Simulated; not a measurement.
# CsCdBr3, PBE: a self-consistent calculation at fixed positions

Program: an electronic-structure code (development build), plane waves with its own PAW datasets. The cell is a known structure type with other elements put in, at an estimated volume. It was generated, and needn't be a real material.

## Input

Lengths are in Å, energies in eV and positions fractional. Keys for the starting density, mixing and convergence are left out.

```yaml
crystal:
  lattice:
    - [5.745901, 0.0, 0.0]
    - [0.0, 5.745901, 0.0]
    - [0.0, 0.0, 5.745901]
  atoms:
    - { symbol: Cs, position: [0.0, 0.0, 0.0] }
    - { symbol: Cd, position: [0.5, 0.5, 0.5] }
    - { symbol: Br, position: [0.0, 0.5, 0.5] }
    - { symbol: Br, position: [0.5, 0.0, 0.5] }
    - { symbol: Br, position: [0.5, 0.5, 0.0] }
kpoints:
  mp_grid: { grid: [3, 3, 3], shift: [0.0, 0.0, 0.0] }
magnetization:
  spin_polarized: false
scf:
  occupations: { method: gaussian, width: 0.0173 }
  lower_state_search: "off"
hamiltonian:
  pseudopotentials: { kind: paw }
  xc: pbe
basis:
  ecutwfc: 420
```

## Result

- Free energy: -22280.9594 eV per cell, -4456.1919 eV per atom (its zero depends on the PAW datasets)
- Energy extrapolated to zero smearing: -22280.9594 eV per cell
- Valence electrons: 50
- k-points at the start of the run: 4
- Spin: not polarised

Electrons near each atom are the smooth valence density's integral over a sphere (radii in Å: Cs 1.40, Cd 1.40, Br 1.40). The spheres may overlap, only waves up to 11 Å⁻¹ are summed, and the values aren't ionic charges.

| Atom | Electrons |
|---|---|
| Cs 1 | 6.67 |
| Cd 2 | 18.45 |
| Br 3 | 6.05 |
| Br 4 | 6.05 |
| Br 5 | 6.05 |

Long-wave Fourier components of the smooth valence density, as the integral over the cell of the density times exp(-iG·r), in electrons:

| h k l | d, Å | Re | Im |
|---|---|---|---|
| 0 0 1 | 5.746 | -16.7 | 0.00 |
| 0 1 0 | 5.746 | -16.7 | 0.00 |
| 1 0 0 | 5.746 | -16.7 | 0.00 |
| 0 1 1 | 4.063 | 16.0 | 0.00 |
| 0 1 -1 | 4.063 | 16.0 | 0.00 |
| 1 0 1 | 4.063 | 16.0 | 0.00 |
| 1 0 -1 | 4.063 | 16.0 | 0.00 |
| 1 1 0 | 4.063 | 16.0 | 0.00 |
| 1 -1 0 | 4.063 | 16.0 | 0.00 |
| 1 1 1 | 3.317 | -0.43 | 0.00 |
| 1 1 -1 | 3.317 | -0.43 | 0.00 |
| 1 -1 1 | 3.317 | -0.43 | 0.00 |
| 1 -1 -1 | 3.317 | -0.43 | 0.00 |
| 0 0 2 | 2.873 | 23.6 | 0.00 |

This state isn't known to be the ground state.
